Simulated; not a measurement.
# Ti4O12Ca4, PBE +U: a self-consistent calculation at fixed positions

Program: an electronic-structure code (development build), plane waves with its own PAW datasets. The cell is a crystal's, with a point defect. It was generated, and needn't be a real material.

## Input

Lengths are in Å, energies in eV and positions fractional. Keys for the starting density, mixing and convergence are left out.

```yaml
crystal:
  lattice:
    - [3.83047873, 3.83047873, 0.0]
    - [-3.83047873, 3.83047873, 0.0]
    - [0.0, 0.0, 7.66095746]
  atoms:
    - { symbol: Ti, position: [0.0, 0.0, 0.0] }
    - { symbol: Ti, position: [0.0, 0.0, 0.5] }
    - { symbol: Ti, position: [0.5, 0.5, 0.008505587] }
    - { symbol: Ti, position: [0.5, 0.5, 0.491494413] }
    - { symbol: O, position: [0.25, 0.75, 0.0] }
    - { symbol: O, position: [0.25, 0.75, 0.5] }
    - { symbol: O, position: [0.75, 0.25, 0.0] }
    - { symbol: O, position: [0.75, 0.25, 0.5] }
    - { symbol: O, position: [0.25, 0.25, 0.0] }
    - { symbol: O, position: [0.25, 0.25, 0.5] }
    - { symbol: O, position: [0.75, 0.75, 0.0] }
    - { symbol: O, position: [0.75, 0.75, 0.5] }
    - { symbol: O, position: [0.0, 0.0, 0.25] }
    - { symbol: O, position: [0.0, 0.0, 0.75] }
    - { symbol: O, position: [0.5, 0.5, 0.25] }
    - { symbol: O, position: [0.5, 0.5, 0.75], spin: 1.0 }
    - { symbol: Ca, position: [0.5, 0.0, 0.25] }
    - { symbol: Ca, position: [0.5, 0.0, 0.75] }
    - { symbol: Ca, position: [0.0, 0.5, 0.25] }
    - { symbol: Ca, position: [0.0, 0.5, 0.75] }
kpoints:
  mp_grid: { grid: [4, 4, 3], shift: [0.5, 0.5, 0.5] }
magnetization:
  spin_polarized: true
scf:
  occupations: { method: fermi_dirac, width: 0.0483 }
hamiltonian:
  pseudopotentials: { kind: paw }
  xc: pbe
  hubbard:
    projectors: all-electron-ortho-atomic
    sites: [{ species: O, l: p, u_eff: 5.63 }]
basis:
  ecutwfc: 420
total_charge: 1
```

## Result

- Free energy: -24090.7161 eV per cell, -1204.5358 eV per atom (its zero depends on the PAW datasets)
- Energy extrapolated to zero smearing: -24090.7161 eV per cell
- Valence electrons: 159
- k-points at the start of the run: 24 (the crystal's symmetry wasn't imposed)
- Spin: collinear
- Total spin moment of the cell: about 1.0 μB

Electrons near each atom are the smooth valence density's integral over a sphere (radii in Å: Ti 1.40, O 0.95, Ca 1.40). The spheres may overlap, only waves up to 11 Å⁻¹ are summed, and the values aren't ionic charges. The spin moments are the program's own, from other spheres that don't overlap.

| Atom | Electrons | Spin moment, μB |
|---|---|---|
| Ti 1 | 12.26 | -0.01 |
| Ti 2 | 12.26 | -0.01 |
| Ti 3 | 12.31 | -0.02 |
| Ti 4 | 12.31 | -0.02 |
| O 5 | 5.82 | 0.00 |
| O 6 | 5.82 | 0.00 |
| O 7 | 5.82 | 0.00 |
| O 8 | 5.82 | 0.00 |
| O 9 | 5.81 | 0.06 |
| O 10 | 5.81 | 0.06 |
| O 11 | 5.81 | 0.06 |
| O 12 | 5.81 | 0.06 |
| O 13 | 5.82 | 0.02 |
| O 14 | 5.82 | 0.01 |
| O 15 | 5.87 | -0.01 |
| O 16 | 5.60 | 0.69 |
| Ca 17 | 8.30 | 0.00 |
| Ca 18 | 8.30 | 0.00 |
| Ca 19 | 8.30 | 0.00 |
| Ca 20 | 8.30 | 0.00 |

Long-wave Fourier components of the smooth valence density, as its integral over the cell times exp(-iG·r), in electrons:

| h k l | d, Å | Re | Im |
|---|---|---|---|
| 0 0 1 | 7.661 | 0.00 | -1.28 |
| 1 0 0 | 5.417 | 0.21 | 0.00 |
| 0 1 0 | 5.417 | 0.21 | 0.00 |
| 0 1 1 | 4.423 | 0.00 | 1.16 |
| 0 1 -1 | 4.423 | 0.00 | -1.16 |
| 1 0 1 | 4.423 | 0.00 | 1.16 |
| 1 0 -1 | 4.423 | 0.00 | -1.16 |
| 1 -1 0 | 3.830 | 27.0 | 0.00 |
| 0 0 2 | 3.830 | 27.6 | 0.00 |
| 1 1 0 | 3.830 | 27.3 | 0.00 |
| 1 -1 1 | 3.426 | 0.00 | -1.05 |
| 1 -1 -1 | 3.426 | 0.00 | 1.05 |
| 1 1 1 | 3.426 | 0.00 | -0.94 |
| 1 1 -1 | 3.426 | 0.00 | 0.94 |

This state isn't known to be the ground state.
